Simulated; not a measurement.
# Hg6Si2S7, RPBE: a self-consistent calculation at fixed positions

Program: an electronic-structure code (development build), plane waves with its own PAW datasets. The cell is a known structure type with other elements put in, at an estimated volume. It was generated, and needn't be a real material.

## Input

Lengths are in Å, energies in eV and positions fractional. Keys for the starting density, mixing and convergence are left out.

```yaml
crystal:
  lattice:
    - [6.586274, 4.301949, 0.0]
    - [6.586274, -4.301949, 0.0]
    - [2.485549, 0.0, -6.236392]
  atoms:
    - { symbol: Hg, position: [0.114, 0.114, 0.951] }
    - { symbol: Hg, position: [0.886, 0.886, 0.049] }
    - { symbol: Hg, position: [0.3578, 0.8732, 0.4211] }
    - { symbol: Hg, position: [0.1268, 0.6422, 0.5789] }
    - { symbol: Hg, position: [0.6422, 0.1268, 0.5789] }
    - { symbol: Hg, position: [0.8732, 0.3578, 0.4211] }
    - { symbol: Si, position: [0.6491, 0.6491, 0.895] }
    - { symbol: Si, position: [0.3509, 0.3509, 0.105] }
    - { symbol: S, position: [0.303, 0.303, 0.887] }
    - { symbol: S, position: [0.697, 0.697, 0.113] }
    - { symbol: S, position: [0.479, 0.143, 0.272] }
    - { symbol: S, position: [0.857, 0.521, 0.728] }
    - { symbol: S, position: [0.521, 0.857, 0.728] }
    - { symbol: S, position: [0.143, 0.479, 0.272] }
    - { symbol: S, position: [0.5, 0.5, 0.0] }
kpoints:
  mp_grid: { grid: [3, 3, 3], shift: [0.5, 0.5, 0.0] }
magnetization:
  spin_polarized: false
scf:
  occupations: { method: fermi_dirac, width: 0.0166 }
  lower_state_search: "off"
hamiltonian:
  pseudopotentials: { kind: paw }
  xc: rpbe
basis:
  ecutwfc: 420
```

## Result

- Free energy: -90574.5441 eV per cell, -6038.3029 eV per atom (its zero depends on the PAW datasets)
- Energy extrapolated to zero smearing: -90574.5441 eV per cell
- Valence electrons: 170
- k-points at the start of the run: 10
- Spin: not polarised

Electrons near each atom are the smooth valence density's integral over a sphere (radii in Å: Hg 1.40, Si 1.40, S 1.32). The spheres may overlap, only waves up to 11 Å⁻¹ are summed, and the values aren't ionic charges.

| Atom | Electrons |
|---|---|
| Hg 1 | 18.55 |
| Hg 2 | 18.55 |
| Hg 3 | 18.55 |
| Hg 4 | 18.55 |
| Hg 5 | 18.55 |
| Hg 6 | 18.55 |
| Si 7 | 6.64 |
| Si 8 | 6.64 |
| S 9 | 5.84 |
| S 10 | 5.84 |
| S 11 | 5.84 |
| S 12 | 5.84 |
| S 13 | 5.84 |
| S 14 | 5.84 |
| S 15 | 6.14 |

Long-wave Fourier components of the smooth valence density, as its integral over the cell times exp(-iG·r), in electrons:

| h k l | d, Å | Re | Im |
|---|---|---|---|
| 0 1 0 | 7.038 | 13.8 | 0.00 |
| 1 0 0 | 7.038 | 13.8 | 0.00 |
| 0 0 1 | 6.236 | -14.0 | 0.00 |
| 1 1 0 | 6.118 | -5.46 | 0.00 |
| 1 1 1 | 5.503 | -12.7 | 0.00 |
| 0 1 1 | 5.256 | 13.5 | 0.00 |
| 1 0 1 | 5.256 | 13.5 | 0.00 |
| 1 -1 0 | 4.302 | -23.1 | 0.00 |
| 0 1 -1 | 4.241 | 12.1 | 0.00 |
| 1 0 -1 | 4.241 | 12.1 | 0.00 |
| 1 2 1 | 3.774 | -4.98 | 0.00 |
| 2 1 1 | 3.774 | -4.98 | 0.00 |
| 1 1 -1 | 3.731 | 7.09 | 0.00 |
| 1 2 0 | 3.686 | -5.04 | 0.00 |

This state isn't known to be the ground state.
